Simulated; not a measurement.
# O6Ti4, PBE +U: a self-consistent calculation at fixed positions

Program: an electronic-structure code (development build), plane waves with its own PAW datasets. The cell is a known structure type with other elements put in, then strained and with its atoms displaced. It was generated, and needn't be a real material.

## Input

Lengths are in Å, energies in eV and positions fractional. Keys for the starting density, mixing and convergence are left out.

```yaml
crystal:
  lattice:
    - [2.492489, -4.383159, 0.019706]
    - [-2.534238, 1.41776, 4.218117]
    - [-2.592584, -4.440949, 0.02965]
  atoms:
    - { symbol: O, position: [0.919409, 0.744962, 0.344185], spin: 0.0 }
    - { symbol: O, position: [0.10045, 0.760281, 0.729534], spin: 0.0 }
    - { symbol: O, position: [0.504775, 0.751241, 0.168916], spin: 0.0 }
    - { symbol: O, position: [0.913675, 0.25065, 0.254775], spin: 0.0 }
    - { symbol: O, position: [0.080946, 0.246826, 0.670078], spin: 0.0 }
    - { symbol: O, position: [0.496347, 0.24222, 0.839797], spin: 0.0 }
    - { symbol: Ti, position: [0.001078, 0.997325, 0.001031], spin: 1.0 }
    - { symbol: Ti, position: [0.000937, 0.502541, 0.506377], spin: 1.0 }
    - { symbol: Ti, position: [0.502344, 0.748444, 0.750844], spin: 1.0 }
    - { symbol: Ti, position: [0.513335, 0.254525, 0.244491], spin: 1.0 }
kpoints:
  mp_grid: { grid: [5, 4, 4], shift: [0.0, 0.0, 0.5] }
magnetization:
  spin_polarized: true
scf:
  occupations: { method: fermi_dirac }
hamiltonian:
  pseudopotentials: { kind: paw }
  xc: pbe
  hubbard:
    projectors: all-electron-ortho-atomic
    sites: [{ species: Ti, l: d, u_eff: 4.9 }, { species: O, l: p, u_eff: 0.0 }]
    v: [{ species: [Ti, O], l: [d, p], v: 0.42, r_cut: 2.15 }]
basis:
  ecutwfc: 420
```

## Result

- Free energy: -13399.5662 eV per cell, -1339.9566 eV per atom (its zero depends on the PAW datasets)
- Energy extrapolated to zero smearing: -13399.5651 eV per cell
- Valence electrons: 84
- k-points at the start of the run: 40
- Spin: collinear
- Total spin moment of the cell: about 4.0 μB

Electrons near each atom are the smooth valence density's integral over a sphere (radii in Å: O 0.95, Ti 1.40). The spheres may overlap, only waves up to 11 Å⁻¹ are summed, and the values aren't ionic charges. The spin moments are the program's own, from other spheres that don't overlap.

| Atom | Electrons | Spin moment, μB |
|---|---|---|
| O 1 | 5.91 | 0.00 |
| O 2 | 5.90 | 0.00 |
| O 3 | 5.90 | -0.01 |
| O 4 | 5.88 | -0.01 |
| O 5 | 5.90 | 0.00 |
| O 6 | 5.91 | 0.00 |
| Ti 7 | 12.93 | 0.06 |
| Ti 8 | 13.26 | 0.05 |
| Ti 9 | 10.93 | 1.39 |
| Ti 10 | 10.96 | 1.36 |

Long-wave Fourier components of the smooth valence density, as its integral over the cell times exp(-iG·r), in electrons:

| h k l | d, Å | Re | Im |
|---|---|---|---|
| 0 1 0 | 4.221 | 0.21 | 0.27 |
| 0 0 1 | 4.186 | -0.57 | 0.35 |
| 1 0 1 | 4.180 | -0.17 | 0.49 |
| 1 -1 0 | 4.122 | -0.81 | -0.35 |
| 0 1 1 | 3.655 | 6.95 | -0.85 |
| 1 -1 1 | 3.600 | 7.07 | 0.57 |
| 1 0 0 | 3.596 | 6.68 | 0.38 |
| 1 1 1 | 2.586 | 19.5 | -0.83 |
| 1 0 2 | 2.571 | 15.5 | -0.95 |
| 0 1 -1 | 2.569 | 19.7 | -1.52 |
| 1 -2 0 | 2.559 | 19.4 | -0.64 |
| 1 -1 -1 | 2.542 | 15.9 | -0.06 |
| 2 -1 1 | 2.521 | 14.8 | -0.51 |
| 0 2 1 | 2.209 | 0.69 | 0.52 |

This state isn't known to be the ground state.
